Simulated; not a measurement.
# Hg2Cs4Se4, revPBE: a self-consistent calculation at fixed positions

Program: an electronic-structure code (development build), plane waves with its own PAW datasets. The cell is strained, with displaced atoms. It was generated, and needn't be a real material.

## Input

Lengths are in Å, energies in eV and positions fractional. Keys for the starting density, mixing and convergence are left out.

```yaml
crystal:
  lattice:
    - [8.045104, 0.013933, 0.035785]
    - [0.017585, 10.273053, -0.163253]
    - [0.020598, -0.074453, 4.783972]
  atoms:
    - { symbol: Hg, position: [0.498143, 0.4957, 0.997075] }
    - { symbol: Hg, position: [0.996596, 0.000363, 0.010245] }
    - { symbol: Cs, position: [0.392858, 0.829147, 0.486481] }
    - { symbol: Cs, position: [0.603842, 0.165694, 0.498227] }
    - { symbol: Cs, position: [0.888858, 0.666138, 0.49092] }
    - { symbol: Cs, position: [0.113428, 0.337455, 0.4919] }
    - { symbol: Se, position: [0.226119, 0.588695, 0.004034] }
    - { symbol: Se, position: [0.768658, 0.39917, 0.998907] }
    - { symbol: Se, position: [0.731812, 0.902877, 0.013194] }
    - { symbol: Se, position: [0.275272, 0.095317, 0.998299] }
kpoints:
  mp_grid: { grid: [3, 2, 4], shift: [0.5, 0.5, 0.5] }
magnetization:
  spin_polarized: false
scf:
  occupations: { method: fermi_dirac, width: 0.1469 }
  lower_state_search: "off"
hamiltonian:
  pseudopotentials: { kind: paw }
  xc: revpbe
basis:
  ecutwfc: 420
```

## Result

- Free energy: -72260.3479 eV per cell, -7226.0348 eV per atom (its zero depends on the PAW datasets)
- Energy extrapolated to zero smearing: -72260.3475 eV per cell
- Valence electrons: 140
- k-points at the start of the run: 12
- Spin: not polarised

Electrons near each atom are the smooth valence density's integral over a sphere (radii in Å: Hg 1.40, Cs 1.40, Se 1.40). The spheres may overlap, only waves up to 11 Å⁻¹ are summed, and the values aren't ionic charges.

| Atom | Electrons |
|---|---|
| Hg 1 | 18.74 |
| Hg 2 | 18.72 |
| Cs 3 | 6.72 |
| Cs 4 | 6.72 |
| Cs 5 | 6.72 |
| Cs 6 | 6.72 |
| Se 7 | 15.10 |
| Se 8 | 15.08 |
| Se 9 | 15.12 |
| Se 10 | 15.04 |

Long-wave Fourier components of the smooth valence density, as its integral over the cell times exp(-iG·r), in electrons:

| h k l | d, Å | Re | Im |
|---|---|---|---|
| 0 1 0 | 10.269 | -0.47 | -1.19 |
| 1 0 0 | 8.045 | -0.49 | 0.12 |
| 1 1 0 | 6.344 | 17.8 | 2.35 |
| 1 -1 0 | 6.322 | 18.8 | 0.27 |
| 0 2 0 | 5.135 | 42.1 | 1.65 |
| 0 0 1 | 4.782 | 65.0 | -3.13 |
| 0 1 -1 | 4.388 | -1.27 | 0.52 |
| 1 2 0 | 4.335 | -37.2 | -2.26 |
| 1 -2 0 | 4.321 | 38.3 | -1.38 |
| 0 1 1 | 4.284 | 1.33 | -3.11 |
| 1 0 1 | 4.127 | 0.76 | -0.88 |
| 1 0 -1 | 4.095 | -0.45 | 1.58 |
| 2 0 0 | 4.022 | -16.0 | 1.31 |
| 1 -1 1 | 3.863 | 32.4 | -0.59 |

This state isn't known to be the ground state.
